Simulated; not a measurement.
# Cu2La2Se2O2, PBE: a self-consistent calculation at fixed positions

Program: an electronic-structure code (development build), plane waves with its own PAW datasets. The cell matches entry 1532344 of the Crystallography Open Database, at 1.007 times its volume per atom.

## Input

Lengths are in Å, energies in eV and positions fractional. Keys for the starting density, mixing and convergence are left out.

```yaml
crystal:
  lattice:
    - [4.07609, 0.0, 0.0]
    - [0.0, 4.07609, 0.0]
    - [0.0, 0.0, 8.816903]
  atoms:
    - { symbol: Cu, position: [0.25, 0.75, 0.5], spin: 1, spin_axis: [0.07848, -0.453, -0.88805] }
    - { symbol: Cu, position: [0.75, 0.25, 0.5], spin: 1, spin_axis: [-0.29884, 0.67145, 0.67812] }
    - { symbol: La, position: [0.25, 0.25, 0.1398] }
    - { symbol: La, position: [0.75, 0.75, 0.8602] }
    - { symbol: Se, position: [0.25, 0.25, 0.6698] }
    - { symbol: Se, position: [0.75, 0.75, 0.3302] }
    - { symbol: O, position: [0.25, 0.75, 0.0] }
    - { symbol: O, position: [0.75, 0.25, 0.0] }
kpoints:
  mp_grid: { grid: [5, 5, 2], shift: [0.5, 0.5, 0.5] }
magnetization:
  noncollinear: true
  spin_orbit: false
scf:
  occupations: { method: methfessel_paxton, width: 0.0158 }
hamiltonian:
  pseudopotentials: { kind: paw }
  xc: pbe
basis:
  ecutwfc: 420
```

## Result

- Free energy: -37834.6752 eV per cell, -4729.3344 eV per atom (its zero depends on the PAW datasets)
- Energy extrapolated to zero smearing: -37834.6752 eV per cell
- Valence electrons: 104
- k-points at the start of the run: 6
- Spin: spinor wavefunctions, with every site's spin moment under 0.01 μB

Electrons near each atom are the smooth valence density's integral over a sphere (radii in Å: Cu 1.40, La 1.40, Se 1.40, O 0.95). The spheres may overlap, only waves up to 11 Å⁻¹ are summed, and the values aren't ionic charges.

| Atom | Electrons |
|---|---|
| Cu 1 | 18.49 |
| Cu 2 | 18.49 |
| La 3 | 8.29 |
| La 4 | 8.29 |
| Se 5 | 15.18 |
| Se 6 | 15.18 |
| O 7 | 5.72 |
| O 8 | 5.72 |

Long-wave Fourier components of the smooth valence density, as its integral over the cell times exp(-iG·r), in electrons:

| h k l | d, Å | Re | Im |
|---|---|---|---|
| 0 0 1 | 8.817 | -27.4 | 0.00 |
| 0 0 2 | 4.409 | 27.5 | 0.00 |
| 0 1 1 | 3.700 | 13.1 | 0.00 |
| 0 1 -1 | 3.700 | -13.1 | 0.00 |
| 1 0 1 | 3.700 | 13.1 | 0.00 |
| 1 0 -1 | 3.700 | -13.1 | 0.00 |
| 0 1 2 | 2.993 | -26.3 | 0.00 |
| 0 1 -2 | 2.993 | 26.3 | 0.00 |
| 1 0 2 | 2.993 | -26.3 | 0.00 |
| 1 0 -2 | 2.993 | 26.3 | 0.00 |
| 0 0 3 | 2.939 | -5.26 | 0.00 |
| 1 1 0 | 2.882 | 8.77 | 0.00 |
| 1 -1 0 | 2.882 | -8.77 | 0.00 |
| 1 1 1 | 2.740 | -13.9 | 0.00 |

This state isn't known to be the ground state.
